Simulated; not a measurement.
# Ca7Si16, a composed functional: a self-consistent calculation at fixed positions

Program: an electronic-structure code (development build), plane waves with its own PAW datasets. The cell is a crystal's, with a point defect. It was generated, and needn't be a real material.

## Input

Lengths are in Å, energies in eV and positions fractional. Keys for the starting density, mixing and convergence are left out.

```yaml
crystal:
  lattice:
    - [6.007264, 3.211943, 0.155881]
    - [-3.983026, 6.386098, -0.241879]
    - [0.373887, -0.16137, 10.428064]
  atoms:
    - { symbol: Ca, position: [0.007019, 0.006895, 0.995971] }
    - { symbol: Ca, position: [0.000523, 0.998592, 0.497668] }
    - { symbol: Ca, position: [0.994033, 0.509676, 0.99814] }
    - { symbol: Ca, position: [0.494016, 0.245702, 0.000863] }
    - { symbol: Ca, position: [0.509659, 0.248865, 0.498718] }
    - { symbol: Ca, position: [0.501312, 0.757523, 0.005174] }
    - { symbol: Ca, position: [0.502529, 0.754014, 0.506811] }
    - { symbol: Si, position: [0.163896, 0.2438, 0.198729] }
    - { symbol: Si, position: [0.174248, 0.249065, 0.699467] }
    - { symbol: Si, position: [0.177615, 0.749435, 0.199478] }
    - { symbol: Si, position: [0.164582, 0.753556, 0.700749] }
    - { symbol: Si, position: [0.675087, 0.003751, 0.202008] }
    - { symbol: Si, position: [0.659515, 0.997613, 0.700878] }
    - { symbol: Si, position: [0.672758, 0.506709, 0.198154] }
    - { symbol: Si, position: [0.675414, 0.494205, 0.706904] }
    - { symbol: Si, position: [0.338735, 0.50454, 0.294545] }
    - { symbol: Si, position: [0.327117, 0.499383, 0.799606] }
    - { symbol: Si, position: [0.32907, 0.993187, 0.292585] }
    - { symbol: Si, position: [0.33292, 0.994103, 0.796494] }
    - { symbol: Si, position: [0.840123, 0.251855, 0.295853] }
    - { symbol: Si, position: [0.841398, 0.244548, 0.792001] }
    - { symbol: Si, position: [0.835999, 0.748227, 0.301677] }
    - { symbol: Si, position: [0.823353, 0.748603, 0.805243] }
kpoints:
  mp_grid: { grid: [3, 3, 2], shift: [0.5, 0.5, 0.5] }
magnetization:
  spin_polarized: false
scf:
  occupations: { method: fermi_dirac, width: 0.0128 }
  lower_state_search: "off"
hamiltonian:
  pseudopotentials: { kind: paw }
  xc: { exchange: r2scan, correlation: pbesol }
basis:
  ecutwfc: 500
```

## Result

- Free energy: -23043.8305 eV per cell, -1001.9057 eV per atom (its zero depends on the PAW datasets)
- Energy extrapolated to zero smearing: -23043.8299 eV per cell
- Valence electrons: 134
- k-points at the start of the run: 9
- Spin: not polarised

Electrons near each atom are the smooth valence density's integral over a sphere (radii in Å: Ca 1.40, Si 1.40). The spheres may overlap, only waves up to 11 Å⁻¹ are summed, and the values aren't ionic charges.

| Atom | Electrons |
|---|---|
| Ca 1 | 8.43 |
| Ca 2 | 8.39 |
| Ca 3 | 8.42 |
| Ca 4 | 8.41 |
| Ca 5 | 8.39 |
| Ca 6 | 8.44 |
| Ca 7 | 8.41 |
| Si 8 | 3.42 |
| Si 9 | 3.40 |
| Si 10 | 3.50 |
| Si 11 | 3.34 |
| Si 12 | 3.43 |
| Si 13 | 3.46 |
| Si 14 | 3.44 |
| Si 15 | 3.35 |
| Si 16 | 3.32 |
| Si 17 | 3.39 |
| Si 18 | 3.46 |
| Si 19 | 3.51 |
| Si 20 | 3.38 |
| Si 21 | 3.44 |
| Si 22 | 3.35 |
| Si 23 | 3.41 |

Long-wave Fourier components of the smooth valence density, as its integral over the cell times exp(-iG·r), in electrons:

| h k l | d, Å | Re | Im |
|---|---|---|---|
| 0 0 1 | 10.405 | 9.72 | 0.17 |
| 0 1 0 | 7.499 | 9.89 | 0.57 |
| 1 0 0 | 6.792 | -8.25 | 0.20 |
| 0 1 -1 | 6.268 | -8.15 | 0.16 |
| 0 1 1 | 5.914 | -7.84 | 0.28 |
| 1 0 1 | 5.803 | 7.97 | -0.88 |
| 1 0 -1 | 5.579 | 7.75 | -0.89 |
| 1 -1 0 | 5.204 | 6.82 | -0.61 |
| 0 0 2 | 5.202 | 20.0 | -0.79 |
| 1 1 0 | 4.880 | 6.71 | -1.23 |
| 1 -1 1 | 4.801 | -6.84 | -0.71 |
| 1 -1 -1 | 4.520 | -6.61 | -0.45 |
| 1 1 -1 | 4.433 | -8.14 | -0.07 |
| 1 1 1 | 4.403 | -8.13 | -1.22 |

This state isn't known to be the ground state.
